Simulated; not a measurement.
# O6Cr2, PBE with spin-orbit coupling: a self-consistent calculation at fixed positions

Program: an electronic-structure code (development build), plane waves with its own PAW datasets. The cell is strained, with displaced atoms. It was generated, and needn't be a real material.

## Input

Lengths are in Å, energies in eV and positions fractional. Keys for the starting density, mixing and convergence are left out.

```yaml
crystal:
  lattice:
    - [2.40845306, 4.22008096, 0.0020039]
    - [2.50936014, -4.27655449, 0.07383721]
    - [-0.09094915, 0.04821067, -5.91577422]
  atoms:
    - { symbol: O, position: [0.14200235, 0.46843475, 0.74829705] }
    - { symbol: O, position: [0.47466353, 0.15632819, 0.24410036] }
    - { symbol: Cr, position: [0.89150582, 0.07575922, 0.73215455], spin: 3, spin_axis: [0.49567, 0.86851, 0.00041] }
    - { symbol: Cr, position: [0.10704262, 0.91412157, 0.24384789], spin: 3, spin_axis: [0.49567, 0.86851, 0.00041] }
    - { symbol: O, position: [0.88662062, 0.86221528, 0.00081756] }
    - { symbol: O, position: [0.888003, 0.89878584, 0.48449215] }
    - { symbol: O, position: [0.66417727, 0.23130454, 0.75878453] }
    - { symbol: O, position: [0.20546581, 0.64864223, 0.23756433] }
kpoints:
  mp_grid: { grid: [4, 4, 3], shift: [0.0, 0.0, 0.0] }
magnetization:
  noncollinear: true
  spin_orbit: true
scf:
  occupations: { method: gaussian, width: 0.0474 }
hamiltonian:
  pseudopotentials: { kind: paw_fr }
  xc: pbe
basis:
  ecutwfc: 420
```

## Result

- Free energy: -10154.9959 eV per cell, -1269.3745 eV per atom (its zero depends on the PAW datasets)
- Energy extrapolated to zero smearing: -10154.9959 eV per cell
- Valence electrons: 64
- k-points at the start of the run: 48
- Spin: spinor wavefunctions
- Total spin moment of the cell: about (0.0, 0.0, 0.0) μB

Electrons near each atom are the smooth valence density's integral over a sphere (radii in Å: O 0.95, Cr 1.40). The spheres may overlap, only waves up to 11 Å⁻¹ are summed, and the values aren't ionic charges. The spin moments are the program's own, under a smooth weight round each atom that overlaps its neighbours', so an atom can show some of a neighbour's spin and they needn't add up to the total.

| Atom | Electrons | Spin moment (x, y, z), μB |
|---|---|---|
| O 1 | 5.49 | 0.16, 0.14, 0.00 |
| O 2 | 5.64 | 0.00, 0.00, 0.00 |
| Cr 3 | 15.62 | 0.01, 0.01, 0.00 |
| Cr 4 | 16.51 | 0.00, 0.00, 0.00 |
| O 5 | 5.65 | 0.00, 0.00, 0.00 |
| O 6 | 5.78 | 0.00, 0.00, 0.00 |
| O 7 | 5.55 | -0.18, -0.14, -0.01 |
| O 8 | 5.60 | 0.00, 0.00, 0.00 |

Long-wave Fourier components of the smooth valence density, as its integral over the cell times exp(-iG·r), in electrons:

| h k l | d, Å | Re | Im |
|---|---|---|---|
| 0 0 1 | 5.913 | 0.07 | -0.67 |
| 0 1 0 | 4.297 | 21.9 | 1.35 |
| 1 -1 0 | 4.247 | 4.36 | -1.10 |
| 1 0 0 | 4.212 | 21.6 | 1.41 |
| 0 1 -1 | 3.535 | -17.1 | 5.58 |
| 1 -1 1 | 3.476 | -24.3 | -2.74 |
| 1 0 -1 | 3.461 | 17.0 | -4.49 |
| 1 -1 -1 | 3.424 | 22.2 | -2.54 |
| 0 1 1 | 3.420 | 14.0 | -2.62 |
| 1 0 1 | 3.402 | -18.4 | 2.46 |
| 0 0 2 | 2.957 | -26.4 | -2.57 |
| 1 -2 0 | 2.478 | 10.4 | -13.5 |
| 0 1 -2 | 2.476 | -4.62 | 10.5 |
| 1 1 0 | 2.458 | 16.3 | 18.5 |

This state isn't known to be the ground state.
